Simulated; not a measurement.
# Sr2Mg2Cl8, a composed functional: a self-consistent calculation at fixed positions

Program: an electronic-structure code (development build), plane waves with its own PAW datasets. The cell is a known structure type with other elements put in, then strained and with its atoms displaced. It was generated, and needn't be a real material.

## Input

Lengths are in Å, energies in eV and positions fractional. Keys for the starting density, mixing and convergence are left out.

```yaml
crystal:
  lattice:
    - [4.704044, 0.026161, -0.012432]
    - [2.303887, -8.669736, -0.094085]
    - [0.017803, -0.068388, -6.789342]
  atoms:
    - { symbol: Sr, position: [0.364017, 0.313408, 0.961741] }
    - { symbol: Sr, position: [0.662549, 0.698794, 0.454078] }
    - { symbol: Mg, position: [0.930657, 0.176621, 0.396372] }
    - { symbol: Mg, position: [0.101162, 0.833158, 0.8929] }
    - { symbol: Cl, position: [0.854367, 0.297429, 0.685042] }
    - { symbol: Cl, position: [0.154427, 0.680532, 0.179744] }
    - { symbol: Cl, position: [0.021534, 0.946737, 0.575305] }
    - { symbol: Cl, position: [0.976899, 0.081025, 0.082116] }
    - { symbol: Cl, position: [0.816832, 0.396307, 0.219881] }
    - { symbol: Cl, position: [0.181641, 0.612302, 0.707305] }
    - { symbol: Cl, position: [0.425227, 0.169689, 0.376469] }
    - { symbol: Cl, position: [0.600868, 0.816972, 0.872654] }
kpoints:
  mp_grid: { grid: [4, 2, 3], shift: [0.0, 0.5, 0.0] }
magnetization:
  spin_polarized: false
scf:
  occupations: { method: fermi_dirac }
  lower_state_search: "off"
hamiltonian:
  pseudopotentials: { kind: paw }
  xc: { exchange: r2scan, correlation: pbesol }
basis:
  ecutwfc: 500
```

## Result

- Free energy: -19701.5513 eV per cell, -1641.7959 eV per atom (its zero depends on the PAW datasets)
- Energy extrapolated to zero smearing: -19701.5513 eV per cell
- Valence electrons: 96
- k-points at the start of the run: 12
- Spin: not polarised

Electrons near each atom are the smooth valence density's integral over a sphere (radii in Å: Sr 1.40, Mg 1.40, Cl 1.28). The spheres may overlap, only waves up to 11 Å⁻¹ are summed, and the values aren't ionic charges.

| Atom | Electrons |
|---|---|
| Sr 1 | 7.92 |
| Sr 2 | 7.91 |
| Mg 3 | 9.71 |
| Mg 4 | 9.39 |
| Cl 5 | 6.36 |
| Cl 6 | 6.34 |
| Cl 7 | 6.39 |
| Cl 8 | 6.37 |
| Cl 9 | 6.39 |
| Cl 10 | 6.37 |
| Cl 11 | 6.39 |
| Cl 12 | 6.38 |

Long-wave Fourier components of the smooth valence density, as its integral over the cell times exp(-iG·r), in electrons:

| h k l | d, Å | Re | Im |
|---|---|---|---|
| 0 1 0 | 8.681 | 5.51 | -0.92 |
| 0 0 1 | 6.788 | -0.58 | -0.39 |
| 0 1 1 | 5.401 | -13.7 | 5.68 |
| 0 1 -1 | 5.296 | 11.4 | 3.74 |
| 1 0 0 | 4.553 | 18.4 | -0.11 |
| 1 1 0 | 4.527 | 16.3 | -1.26 |
| 0 2 0 | 4.340 | -23.4 | -1.61 |
| 1 1 1 | 3.785 | -5.42 | 12.4 |
| 1 0 -1 | 3.781 | -7.19 | -11.5 |
| 1 0 1 | 3.781 | 4.32 | -11.8 |
| 1 1 -1 | 3.748 | 7.92 | 9.46 |
| 0 2 1 | 3.691 | -15.0 | 15.4 |
| 1 -1 0 | 3.670 | 1.78 | 0.72 |
| 1 2 0 | 3.630 | 1.63 | -3.37 |

This state isn't known to be the ground state.
